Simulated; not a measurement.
# Al5Zr2, r2SCAN: a self-consistent calculation at fixed positions

Program: an electronic-structure code (development build), plane waves with its own PAW datasets. The cell is a crystal's, with a point defect. It was generated, and needn't be a real material.

## Input

Lengths are in Å, energies in eV and positions fractional. Keys for the starting density, mixing and convergence are left out.

```yaml
crystal:
  lattice:
    - [-0.077256, 4.061926, 0.036631]
    - [4.144966, -0.077256, -0.051812]
    - [2.145613, 1.913321, -8.207603]
  atoms:
    - { symbol: Al, position: [0.936408, 0.484452, 0.979189] }
    - { symbol: Al, position: [0.780528, 0.251652, 0.498322] }
    - { symbol: Al, position: [0.208282, 0.694192, 0.49947] }
    - { symbol: Al, position: [0.421073, 0.423833, 0.283203] }
    - { symbol: Al, position: [0.604343, 0.624278, 0.750165] }
    - { symbol: Zr, position: [0.076728, 0.135897, 0.781535] }
    - { symbol: Zr, position: [0.857562, 0.840824, 0.253703] }
kpoints:
  mp_grid: { grid: [5, 5, 3], shift: [0.5, 0.5, 0.5] }
magnetization:
  spin_polarized: false
scf:
  occupations: { method: fermi_dirac }
  lower_state_search: "off"
hamiltonian:
  pseudopotentials: { kind: paw }
  xc: r2scan
basis:
  ecutwfc: 500
```

## Result

- Free energy: -11091.6201 eV per cell, -1584.5172 eV per atom (its zero depends on the PAW datasets)
- Energy extrapolated to zero smearing: -11091.5563 eV per cell
- Valence electrons: 39
- k-points at the start of the run: 38
- Spin: not polarised

Electrons near each atom are the smooth valence density's integral over a sphere (radii in Å: Al 1.40, Zr 1.40). The spheres may overlap, only waves up to 11 Å⁻¹ are summed, and the values aren't ionic charges.

| Atom | Electrons |
|---|---|
| Al 1 | 2.20 |
| Al 2 | 2.28 |
| Al 3 | 2.32 |
| Al 4 | 2.40 |
| Al 5 | 2.17 |
| Zr 6 | 10.15 |
| Zr 7 | 10.17 |

Long-wave Fourier components of the smooth valence density, as its integral over the cell times exp(-iG·r), in electrons:

| h k l | d, Å | Re | Im |
|---|---|---|---|
| 0 0 1 | 8.197 | -1.06 | 0.13 |
| 0 0 2 | 4.098 | -13.9 | 4.43 |
| 0 1 1 | 4.040 | 11.6 | -0.40 |
| 0 1 0 | 3.991 | 5.70 | 0.81 |
| 1 0 0 | 3.957 | 11.5 | 3.18 |
| 1 0 1 | 3.924 | 10.2 | 1.86 |
| 0 1 2 | 3.342 | -5.53 | -0.01 |
| 1 0 -1 | 3.287 | -5.85 | -2.19 |
| 0 1 -1 | 3.261 | -8.94 | -1.80 |
| 1 0 2 | 3.231 | -6.32 | 0.18 |
| 1 -1 0 | 2.955 | 10.6 | 1.62 |
| 1 1 1 | 2.846 | 10.2 | 1.18 |
| 1 -1 -1 | 2.808 | 3.72 | 0.74 |
| 1 -1 1 | 2.752 | -1.43 | -0.27 |

This state isn't known to be the ground state.
